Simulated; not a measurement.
# MoSi6, a composed functional: a self-consistent calculation at fixed positions

Program: an electronic-structure code (development build), plane waves with its own PAW datasets. The cell is a known structure type with other elements put in, at an estimated volume. It was generated, and needn't be a real material.

## Input

Lengths are in Å, energies in eV and positions fractional. Keys for the starting density, mixing and convergence are left out.

```yaml
crystal:
  lattice:
    - [4.79265, 0.0, 0.0]
    - [0.0, 4.79265, 0.0]
    - [0.0, 0.0, 4.79265]
  atoms:
    - { symbol: Mo, position: [0.0, 0.0, 0.0] }
    - { symbol: Si, position: [0.207, 0.5, 0.5] }
    - { symbol: Si, position: [0.5, 0.207, 0.5] }
    - { symbol: Si, position: [0.793, 0.5, 0.5] }
    - { symbol: Si, position: [0.5, 0.793, 0.5] }
    - { symbol: Si, position: [0.5, 0.5, 0.207] }
    - { symbol: Si, position: [0.5, 0.5, 0.793] }
kpoints:
  mp_grid: { grid: [4, 4, 4], shift: [0.0, 0.0, 0.0] }
magnetization:
  spin_polarized: false
scf:
  occupations: { method: fermi_dirac }
  lower_state_search: "off"
hamiltonian:
  pseudopotentials: { kind: paw }
  xc: { exchange: { pbe: 0.15, b88: 0.85 }, correlation: pbe }
basis:
  ecutwfc: 420
```

## Result

- Free energy: -8773.0328 eV per cell, -1253.2904 eV per atom (its zero depends on the PAW datasets)
- Energy extrapolated to zero smearing: -8772.9214 eV per cell
- Valence electrons: 38
- k-points at the start of the run: 10
- Spin: not polarised

Electrons near each atom are the smooth valence density's integral over a sphere (radii in Å: Mo 1.40, Si 1.40). The spheres may overlap, only waves up to 11 Å⁻¹ are summed, and the values aren't ionic charges.

| Atom | Electrons |
|---|---|
| Mo 1 | 12.11 |
| Si 2 | 5.28 |
| Si 3 | 5.28 |
| Si 4 | 5.28 |
| Si 5 | 5.28 |
| Si 6 | 5.28 |
| Si 7 | 5.28 |

Long-wave Fourier components of the smooth valence density, as its integral over the cell times exp(-iG·r), in electrons:

| h k l | d, Å | Re | Im |
|---|---|---|---|
| 0 0 1 | 4.793 | 2.15 | 0.00 |
| 0 1 0 | 4.793 | 2.15 | 0.00 |
| 1 0 0 | 4.793 | 2.15 | 0.00 |
| 0 1 1 | 3.389 | 10.2 | 0.00 |
| 0 1 -1 | 3.389 | 10.2 | 0.00 |
| 1 0 1 | 3.389 | 10.2 | 0.00 |
| 1 0 -1 | 3.389 | 10.2 | 0.00 |
| 1 1 0 | 3.389 | 10.2 | 0.00 |
| 1 -1 0 | 3.389 | 10.2 | 0.00 |
| 1 1 1 | 2.767 | 8.16 | 0.00 |
| 1 1 -1 | 2.767 | 8.16 | 0.00 |
| 1 -1 1 | 2.767 | 8.16 | 0.00 |
| 1 -1 -1 | 2.767 | 8.16 | 0.00 |
| 0 0 2 | 2.396 | 7.22 | 0.00 |

This state isn't known to be the ground state.
